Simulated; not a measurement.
# NaW2, PBE: a self-consistent calculation at fixed positions

Program: an electronic-structure code (development build), plane waves with its own PAW datasets. The cell is disordered. It was generated, and needn't be a real material.

## Input

Lengths are in Å, energies in eV and positions fractional. Keys for the starting density, mixing and convergence are left out.

```yaml
crystal:
  lattice:
    - [4.446675, 0.956327, 0.263926]
    - [-0.007466, 3.340675, 0.689682]
    - [0.564349, -0.182629, 3.820947]
  atoms:
    - { symbol: Na, position: [0.746161, 0.691436, 0.016178] }
    - { symbol: W, position: [0.150888, 0.032969, 0.240982] }
    - { symbol: W, position: [0.430182, 0.383082, 0.629974] }
kpoints:
  mp_grid: { grid: [4, 5, 5], shift: [0.5, 0.5, 0.0] }
magnetization:
  spin_polarized: false
scf:
  occupations: { method: fermi_dirac }
  lower_state_search: "off"
hamiltonian:
  pseudopotentials: { kind: paw }
  xc: pbe
basis:
  ecutwfc: 420
```

## Result

- Free energy: -22251.0991 eV per cell, -7417.0330 eV per atom (its zero depends on the PAW datasets)
- Energy extrapolated to zero smearing: -22251.0613 eV per cell
- Valence electrons: 37
- k-points at the start of the run: 50
- Spin: not polarised

Electrons near each atom are the smooth valence density's integral over a sphere (radii in Å: Na 1.40, W 1.40). The spheres may overlap, only waves up to 11 Å⁻¹ are summed, and the values aren't ionic charges.

| Atom | Electrons |
|---|---|
| Na 1 | 8.83 |
| W 2 | 12.30 |
| W 3 | 12.29 |

Long-wave Fourier components of the smooth valence density, as its integral over the cell times exp(-iG·r), in electrons:

| h k l | d, Å | Re | Im |
|---|---|---|---|
| 1 0 0 | 4.390 | -3.47 | -5.03 |
| 0 0 1 | 3.770 | 1.45 | -3.21 |
| 0 1 0 | 3.308 | -0.56 | -0.69 |
| 1 0 1 | 3.122 | 1.65 | -0.72 |
| 1 1 0 | 2.925 | -0.67 | -2.47 |
| 1 0 -1 | 2.655 | 6.36 | 15.4 |
| 0 1 1 | 2.645 | 3.60 | -0.59 |
| 1 1 1 | 2.593 | -17.0 | -6.66 |
| 1 -1 0 | 2.428 | 14.9 | -7.29 |
| 0 1 -1 | 2.354 | -1.20 | 15.4 |
| 2 0 0 | 2.195 | -4.36 | -0.94 |
| 1 1 -1 | 2.105 | 0.80 | -4.94 |
| 2 0 1 | 2.047 | -13.4 | 1.12 |
| 1 -1 1 | 2.045 | 0.66 | -1.83 |

This state isn't known to be the ground state.
